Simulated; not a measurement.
# As2Cd6, HSE06: a self-consistent calculation at fixed positions

Program: an electronic-structure code (development build), plane waves with its own PAW datasets. The cell is a known structure type with other elements put in, at an estimated volume. It was generated, and needn't be a real material.

## Input

Lengths are in Å, energies in eV and positions fractional. Keys for the starting density, mixing and convergence are left out.

```yaml
crystal:
  lattice:
    - [2.692897, -2.128113, -5.136877]
    - [-0.000197, 3.432284, -5.136877]
    - [4.393702, 5.560397, 0.0]
  atoms:
    - { symbol: As, position: [0.1985, 0.603, 0.5955] }
    - { symbol: As, position: [0.8015, 0.397, 0.4045] }
    - { symbol: Cd, position: [0.4307, 0.8204, 0.2466] }
    - { symbol: Cd, position: [0.7489, 0.1841, 0.2466] }
    - { symbol: Cd, position: [0.067, 0.5023, 0.2466] }
    - { symbol: Cd, position: [0.5693, 0.1796, 0.7534] }
    - { symbol: Cd, position: [0.2511, 0.8159, 0.7534] }
    - { symbol: Cd, position: [0.933, 0.4977, 0.7534] }
kpoints:
  mp_grid: { grid: [2, 2, 2], shift: [0, 0, 0] }
magnetization:
  spin_polarized: false
scf:
  occupations: { method: fermi_dirac, width: 0.0122 }
hamiltonian:
  pseudopotentials: { kind: paw }
  xc: hse06
basis:
  ecutwfc: 420
```

## Result

The hybrid ran on the mesh above. Its free energy and density were then corrected to a 4×4×3 mesh, by adding the change that a PBE run showed between the two meshes.

- Free energy: -59255.1868 eV per cell, -7406.8983 eV per atom (its zero depends on the PAW datasets)
- Valence electrons: 150
- k-points at the start of the run: 8
- Spin: not polarised

Electrons near each atom are the smooth valence density's integral over a sphere (radii in Å: As 1.40, Cd 1.40). The spheres may overlap, only waves up to 11 Å⁻¹ are summed, and the values aren't ionic charges.

| Atom | Electrons |
|---|---|
| As 1 | 14.99 |
| As 2 | 14.99 |
| Cd 3 | 18.87 |
| Cd 4 | 18.87 |
| Cd 5 | 18.87 |
| Cd 6 | 18.87 |
| Cd 7 | 18.87 |
| Cd 8 | 18.87 |

Long-wave Fourier components of the smooth valence density, as its integral over the cell times exp(-iG·r), in electrons:

| h k l | d, Å | Re | Im |
|---|---|---|---|
| 0 0 1 | 6.124 | -19.9 | 0.00 |
| 1 0 0 | 5.137 | 8.14 | 0.00 |
| 0 1 1 | 5.137 | 8.16 | 0.00 |
| 1 1 0 | 5.137 | 8.16 | 0.00 |
| 0 1 0 | 4.623 | -25.6 | 0.00 |
| 1 0 -1 | 4.623 | -25.6 | 0.00 |
| 1 1 1 | 4.623 | -25.6 | 0.00 |
| 1 0 1 | 3.485 | 11.0 | 0.00 |
| 0 1 2 | 3.485 | 11.0 | 0.00 |
| 1 1 -1 | 3.485 | 11.0 | 0.00 |
| 1 -1 -1 | 3.089 | -20.0 | 0.00 |
| 1 2 1 | 3.089 | -19.9 | 0.00 |
| 2 1 0 | 3.089 | -19.9 | 0.00 |
| 0 0 2 | 3.062 | -74.2 | 0.00 |

This state isn't known to be the ground state.
